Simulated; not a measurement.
# S8Sc4Mn2, PBE: a self-consistent calculation at fixed positions

Program: an electronic-structure code (development build), plane waves with its own PAW datasets. The cell is strained, with displaced atoms. It was generated, and needn't be a real material.

## Input

Lengths are in Å, energies in eV and positions fractional. Keys for the starting density, mixing and convergence are left out.

```yaml
crystal:
  lattice:
    - [-0.026752, 5.334086, 5.299579]
    - [5.266489, -0.011931, 5.284758]
    - [5.265668, 5.318444, -0.01111]
  atoms:
    - { symbol: S, position: [0.257482, 0.269218, 0.213117] }
    - { symbol: S, position: [0.260212, 0.737925, 0.733317] }
    - { symbol: S, position: [0.252994, 0.232395, 0.737178] }
    - { symbol: S, position: [0.707973, 0.286594, 0.736147] }
    - { symbol: S, position: [0.744687, 0.243941, 0.264693] }
    - { symbol: S, position: [0.731799, 0.795881, 0.706288] }
    - { symbol: S, position: [0.260173, 0.709454, 0.274023] }
    - { symbol: S, position: [0.744477, 0.747672, 0.293176] }
    - { symbol: Sc, position: [0.492251, 0.487398, 0.492009] }
    - { symbol: Sc, position: [0.004668, 0.513454, 0.507762] }
    - { symbol: Sc, position: [0.500432, 0.498868, 0.016805] }
    - { symbol: Sc, position: [0.500503, 0.014407, 0.501514] }
    - { symbol: Mn, position: [0.136544, 0.140012, 0.11972] }
    - { symbol: Mn, position: [0.880089, 0.889753, 0.836037] }
kpoints:
  mp_grid: { grid: [3, 3, 3], shift: [0.5, 0.5, 0.0] }
magnetization:
  spin_polarized: false
scf:
  occupations: { method: fermi_dirac }
  lower_state_search: "off"
hamiltonian:
  pseudopotentials: { kind: paw }
  xc: pbe
basis:
  ecutwfc: 420
```

## Result

- Free energy: -23572.1208 eV per cell, -1683.7229 eV per atom (its zero depends on the PAW datasets)
- Energy extrapolated to zero smearing: -23571.7670 eV per cell
- Valence electrons: 122
- k-points at the start of the run: 14
- Spin: not polarised

Electrons near each atom are the smooth valence density's integral over a sphere (radii in Å: S 1.32, Sc 1.40, Mn 1.40). The spheres may overlap, only waves up to 11 Å⁻¹ are summed, and the values aren't ionic charges.

| Atom | Electrons |
|---|---|
| S 1 | 5.48 |
| S 2 | 5.35 |
| S 3 | 5.48 |
| S 4 | 5.38 |
| S 5 | 5.44 |
| S 6 | 5.50 |
| S 7 | 5.50 |
| S 8 | 5.33 |
| Sc 9 | 9.73 |
| Sc 10 | 9.59 |
| Sc 11 | 9.53 |
| Sc 12 | 9.78 |
| Mn 13 | 14.45 |
| Mn 14 | 14.19 |

Long-wave Fourier components of the smooth valence density, as its integral over the cell times exp(-iG·r), in electrons:

| h k l | d, Å | Re | Im |
|---|---|---|---|
| 1 0 0 | 6.145 | -3.08 | -1.81 |
| 0 1 0 | 6.122 | -0.81 | -2.79 |
| 0 0 1 | 6.121 | -5.93 | 1.54 |
| 1 1 1 | 6.104 | -1.87 | -4.88 |
| 1 0 1 | 5.332 | -2.44 | -2.08 |
| 1 1 0 | 5.298 | -0.47 | 5.50 |
| 0 1 1 | 5.279 | -2.99 | 0.06 |
| 1 -1 0 | 3.761 | 23.5 | 0.85 |
| 2 1 1 | 3.759 | -22.9 | 3.16 |
| 0 1 -1 | 3.757 | 22.2 | -9.99 |
| 1 0 -1 | 3.749 | 22.7 | -6.51 |
| 1 1 2 | 3.742 | -23.2 | 0.43 |
| 1 2 1 | 3.730 | -22.8 | 4.09 |
| 2 0 1 | 3.217 | -26.2 | -0.80 |

This state isn't known to be the ground state.
